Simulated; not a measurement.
# Cr2AlB2, PBE: a self-consistent calculation at fixed positions

Program: an electronic-structure code (development build), plane waves with its own PAW datasets. The cell is strained, with displaced atoms. It was generated, and needn't be a real material.

## Input

Lengths are in Å, energies in eV and positions fractional. Keys for the starting density, mixing and convergence are left out.

```yaml
crystal:
  lattice:
    - [2.802485, -0.005922, 0.064162]
    - [1.412383, -5.632409, -0.106562]
    - [-0.064821, -0.074457, -2.956808]
  atoms:
    - { symbol: Cr, position: [0.114878, 0.728641, 0.979375] }
    - { symbol: Cr, position: [0.899672, 0.279439, 0.034671] }
    - { symbol: Al, position: [0.464361, 0.995963, 0.516283] }
    - { symbol: B, position: [0.297665, 0.407403, 0.559935] }
    - { symbol: B, position: [0.796173, 0.568744, 0.451378] }
kpoints:
  mp_grid: { grid: [7, 3, 6], shift: [0.5, 0.0, 0.0] }
magnetization:
  spin_polarized: true
  magnetic_field: 59.03
scf:
  occupations: { method: fermi_dirac }
hamiltonian:
  pseudopotentials: { kind: paw }
  xc: pbe
basis:
  ecutwfc: 420
```

## Result

- Free energy: -7605.4486 eV per cell, -1521.0897 eV per atom (its zero depends on the PAW datasets)
- Energy extrapolated to zero smearing: -7605.3889 eV per cell
- Valence electrons: 37
- k-points at the start of the run: 64
- Spin: collinear
- Total spin moment of the cell: about 0.2 μB

Electrons near each atom are the smooth valence density's integral over a sphere (radii in Å: Cr 1.40, Al 1.40, B 1.15). The spheres may overlap, only waves up to 11 Å⁻¹ are summed, and the values aren't ionic charges. The spin moments are the program's own, from other spheres that don't overlap.

| Atom | Electrons | Spin moment, μB |
|---|---|---|
| Cr 1 | 14.12 | 0.14 |
| Cr 2 | 14.25 | 0.06 |
| Al 3 | 2.80 | 0.00 |
| B 4 | 3.63 | 0.00 |
| B 5 | 3.63 | 0.00 |

Long-wave Fourier components of the smooth valence density, as its integral over the cell times exp(-iG·r), in electrons:

| h k l | d, Å | Re | Im |
|---|---|---|---|
| 0 1 0 | 5.624 | -6.18 | -0.17 |
| 0 0 1 | 2.952 | 15.3 | -0.66 |
| 0 2 0 | 2.812 | -15.3 | 1.13 |
| 1 1 0 | 2.721 | 7.08 | -0.45 |
| 1 0 0 | 2.714 | 13.4 | -0.72 |
| 0 1 1 | 2.669 | -3.63 | 0.52 |
| 0 1 -1 | 2.562 | 1.46 | 0.12 |
| 1 2 0 | 2.250 | -12.4 | 1.12 |
| 1 -1 0 | 2.237 | -10.3 | -0.08 |
| 0 2 1 | 2.089 | -13.0 | 1.02 |
| 1 0 -1 | 2.056 | 8.32 | 0.10 |
| 1 1 -1 | 2.033 | 9.31 | -0.47 |
| 0 2 -1 | 1.987 | -12.9 | 0.06 |
| 1 1 1 | 1.970 | 4.33 | -0.57 |

This state isn't known to be the ground state.
